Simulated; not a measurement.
# Ag2Cd4Ga2S8, r2SCAN: a self-consistent calculation at fixed positions

Program: an electronic-structure code (development build), plane waves with its own PAW datasets. The cell is strained, with displaced atoms. It was generated, and needn't be a real material.

## Input

Lengths are in Å, energies in eV and positions fractional. Keys for the starting density, mixing and convergence are left out.

```yaml
crystal:
  lattice:
    - [7.97159, 0.164903, -0.059099]
    - [0.14059, 7.051119, -0.041341]
    - [-0.047931, -0.039327, 6.527172]
  atoms:
    - { symbol: Ag, position: [0.987033, 0.345668, 0.503977] }
    - { symbol: Ag, position: [0.487209, 0.670597, 0.00337] }
    - { symbol: Cd, position: [0.249077, 0.824541, 0.511361] }
    - { symbol: Cd, position: [0.242785, 0.164822, 0.014871] }
    - { symbol: Cd, position: [0.74065, 0.827404, 0.514553] }
    - { symbol: Cd, position: [0.774272, 0.166869, 0.023203] }
    - { symbol: Ga, position: [0.5027, 0.33565, 0.510185] }
    - { symbol: Ga, position: [0.004722, 0.663579, 0.010064] }
    - { symbol: S, position: [0.271442, 0.170196, 0.389486] }
    - { symbol: S, position: [0.238426, 0.810222, 0.886096] }
    - { symbol: S, position: [0.722403, 0.171224, 0.398422] }
    - { symbol: S, position: [0.764834, 0.83516, 0.885591] }
    - { symbol: S, position: [0.00049, 0.680492, 0.361266] }
    - { symbol: S, position: [0.497524, 0.327377, 0.872801] }
    - { symbol: S, position: [0.494024, 0.649216, 0.397536] }
    - { symbol: S, position: [0.98849, 0.366266, 0.897625] }
kpoints:
  mp_grid: { grid: [3, 3, 3], shift: [0.5, 0.5, 0.5] }
magnetization:
  spin_polarized: false
scf:
  occupations: { method: gaussian, width: 0.0191 }
  lower_state_search: "off"
hamiltonian:
  pseudopotentials: { kind: paw }
  xc: r2scan
basis:
  ecutwfc: 500
```

## Result

- Free energy: -63118.4378 eV per cell, -3944.9024 eV per atom (its zero depends on the PAW datasets)
- Energy extrapolated to zero smearing: -63118.4378 eV per cell
- Valence electrons: 192
- k-points at the start of the run: 14
- Spin: not polarised

Electrons near each atom are the smooth valence density's integral over a sphere (radii in Å: Ag 1.40, Cd 1.40, Ga 1.40, S 1.32). The spheres may overlap, only waves up to 11 Å⁻¹ are summed, and the values aren't ionic charges.

| Atom | Electrons |
|---|---|
| Ag 1 | 18.02 |
| Ag 2 | 18.14 |
| Cd 3 | 18.86 |
| Cd 4 | 18.73 |
| Cd 5 | 18.81 |
| Cd 6 | 18.79 |
| Ga 7 | 12.22 |
| Ga 8 | 12.25 |
| S 9 | 5.40 |
| S 10 | 5.50 |
| S 11 | 5.49 |
| S 12 | 5.42 |
| S 13 | 5.46 |
| S 14 | 5.37 |
| S 15 | 5.47 |
| S 16 | 5.49 |

Long-wave Fourier components of the smooth valence density, as the integral over the cell of the density times exp(-iG·r), in electrons:

| h k l | d, Å | Re | Im |
|---|---|---|---|
| 1 0 0 | 7.966 | 1.87 | -0.33 |
| 0 1 0 | 7.046 | 3.16 | 2.39 |
| 0 0 1 | 6.526 | -0.19 | -1.12 |
| 1 1 0 | 5.387 | 2.81 | -8.98 |
| 1 -1 0 | 5.175 | -4.13 | 9.81 |
| 1 0 -1 | 5.084 | -3.25 | -2.00 |
| 1 0 1 | 5.013 | -3.39 | -4.26 |
| 0 1 -1 | 4.816 | 5.94 | -10.1 |
| 0 1 1 | 4.761 | -2.17 | -12.3 |
| 1 1 -1 | 4.193 | 6.14 | -1.36 |
| 1 1 1 | 4.117 | 6.08 | -1.97 |
| 1 -1 -1 | 4.057 | 6.22 | 3.00 |
| 1 -1 1 | 4.053 | 5.93 | 4.89 |
| 2 0 0 | 3.983 | -11.4 | 5.92 |

This state isn't known to be the ground state.
